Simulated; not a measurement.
# AuSnAg2S4, a composed functional +U: a self-consistent calculation at fixed positions

Program: an electronic-structure code (development build), plane waves with its own PAW datasets. The cell is a known structure type with other elements put in, at an estimated volume. It was generated, and needn't be a real material.

## Input

Lengths are in Å, energies in eV and positions fractional. Keys for the starting density, mixing and convergence are left out.

```yaml
crystal:
  lattice:
    - [0.0, 5.784297, 0.0]
    - [5.784297, 0.0, 0.0]
    - [2.892149, 2.892149, -5.522291]
  atoms:
    - { symbol: Au, position: [0.0, 0.0, 0.0] }
    - { symbol: Sn, position: [0.5, 0.5, 0.0] }
    - { symbol: Ag, position: [0.25, 0.75, 0.5] }
    - { symbol: Ag, position: [0.75, 0.25, 0.5] }
    - { symbol: S, position: [0.377, 0.377, 0.736] }
    - { symbol: S, position: [0.623, 0.113, 0.264] }
    - { symbol: S, position: [0.887, 0.887, 0.736] }
    - { symbol: S, position: [0.113, 0.623, 0.264] }
kpoints:
  mp_grid: { grid: [4, 4, 3], shift: [0.5, 0.5, 0.5] }
magnetization:
  spin_polarized: false
scf:
  occupations: { method: gaussian, width: 0.0122 }
  lower_state_search: "off"
hamiltonian:
  pseudopotentials: { kind: paw }
  xc:
    exchange: { pbe: { weight: 1.0, kappa: 0.555, mu: 0.1993 } }
    correlation: lyp
  hubbard:
    projectors: all-electron-ortho-atomic
    sites: [{ species: Au, l: d, u_eff: 6.43 }]
basis:
  ecutwfc: 420
```

## Result

- Free energy: -37809.4065 eV per cell, -4726.1758 eV per atom (its zero depends on the PAW datasets)
- Energy extrapolated to zero smearing: -37809.4057 eV per cell
- Valence electrons: 95
- k-points at the start of the run: 16
- Spin: not polarised

Electrons near each atom are the smooth valence density's integral over a sphere (radii in Å: Au 1.40, Sn 1.40, Ag 1.40, S 1.32). The spheres may overlap, only waves up to 11 Å⁻¹ are summed, and the values aren't ionic charges.

| Atom | Electrons |
|---|---|
| Au 1 | 17.95 |
| Sn 2 | 12.18 |
| Ag 3 | 18.23 |
| Ag 4 | 18.23 |
| S 5 | 5.37 |
| S 6 | 5.37 |
| S 7 | 5.37 |
| S 8 | 5.37 |

Eigenvalues of the Hubbard occupation matrices (for one spin):

- Au 1 5d: 0.97 0.98 0.98 0.99 0.99

Long-wave Fourier components of the smooth valence density, as its integral over the cell times exp(-iG·r), in electrons:

| h k l | d, Å | Re | Im |
|---|---|---|---|
| 0 0 1 | 5.522 | -7.08 | 0.00 |
| 0 1 0 | 5.124 | 5.20 | 0.00 |
| 0 1 1 | 5.124 | 5.20 | 0.00 |
| 1 0 0 | 5.124 | 5.20 | 0.00 |
| 1 0 1 | 5.124 | 5.20 | 0.00 |
| 1 1 1 | 4.090 | -5.61 | 0.00 |
| 1 -1 0 | 4.090 | -5.61 | 0.00 |
| 1 1 0 | 3.287 | 48.1 | 12.0 |
| 1 -1 1 | 3.287 | 48.1 | 12.0 |
| 1 -1 -1 | 3.287 | 48.1 | -12.0 |
| 1 1 2 | 3.287 | 48.1 | -12.0 |
| 0 1 2 | 3.106 | 3.59 | 0.00 |
| 0 1 -1 | 3.106 | 3.59 | 0.00 |
| 1 0 2 | 3.106 | 3.59 | 0.00 |

This state isn't known to be the ground state.
